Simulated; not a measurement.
# Ag4MgIn, PBEsol: a self-consistent calculation at fixed positions

Program: an electronic-structure code (development build), plane waves with its own PAW datasets. The cell is a known structure type with other elements put in, then strained and with its atoms displaced. It was generated, and needn't be a real material.

## Input

Lengths are in Å, energies in eV and positions fractional. Keys for the starting density, mixing and convergence are left out.

```yaml
crystal:
  lattice:
    - [0.036387, 3.915009, 3.897806]
    - [4.004615, 0.00904, 3.925153]
    - [4.005155, 3.942897, 0.0085]
  atoms:
    - { symbol: Ag, position: [0.62795, 0.61964, 0.630692] }
    - { symbol: Ag, position: [0.111073, 0.629365, 0.635909] }
    - { symbol: Ag, position: [0.642573, 0.619336, 0.119249] }
    - { symbol: Ag, position: [0.618293, 0.145381, 0.613649] }
    - { symbol: Mg, position: [0.997211, 0.004895, 0.001847] }
    - { symbol: In, position: [0.251107, 0.250915, 0.256212] }
kpoints:
  mp_grid: { grid: [4, 4, 4], shift: [0.0, 0.5, 0.5] }
magnetization:
  spin_polarized: false
scf:
  occupations: { method: fermi_dirac }
  lower_state_search: "off"
hamiltonian:
  pseudopotentials: { kind: paw }
  xc: pbesol
basis:
  ecutwfc: 420
```

## Result

- Free energy: -37526.5600 eV per cell, -6254.4267 eV per atom (its zero depends on the PAW datasets)
- Energy extrapolated to zero smearing: -37526.5234 eV per cell
- Valence electrons: 99
- k-points at the start of the run: 32
- Spin: not polarised

Electrons near each atom are the smooth valence density's integral over a sphere (radii in Å: Ag 1.40, Mg 1.40, In 1.40). The spheres may overlap, only waves up to 11 Å⁻¹ are summed, and the values aren't ionic charges.

| Atom | Electrons |
|---|---|
| Ag 1 | 18.11 |
| Ag 2 | 18.13 |
| Ag 3 | 18.12 |
| Ag 4 | 18.11 |
| Mg 5 | 8.68 |
| In 6 | 11.31 |

Long-wave Fourier components of the smooth valence density, as its integral over the cell times exp(-iG·r), in electrons:

| h k l | d, Å | Re | Im |
|---|---|---|---|
| 1 1 1 | 4.569 | -14.0 | -12.1 |
| 0 0 1 | 4.556 | -13.6 | 12.9 |
| 0 1 0 | 4.555 | -16.0 | 10.2 |
| 1 0 0 | 4.513 | -12.1 | 14.3 |
| 0 1 1 | 3.986 | -3.11 | 0.08 |
| 1 0 1 | 3.924 | 0.34 | 0.55 |
| 1 1 0 | 3.907 | -1.86 | -0.03 |
| 1 1 2 | 2.810 | 13.8 | -0.43 |
| 1 2 1 | 2.803 | 14.0 | 0.30 |
| 1 -1 0 | 2.784 | 13.9 | -5.42 |
| 1 0 -1 | 2.778 | 14.0 | 0.17 |
| 0 1 -1 | 2.776 | 14.0 | 3.78 |
| 2 1 1 | 2.762 | 13.6 | -2.36 |
| 1 2 2 | 2.407 | 20.8 | -20.8 |

This state isn't known to be the ground state.
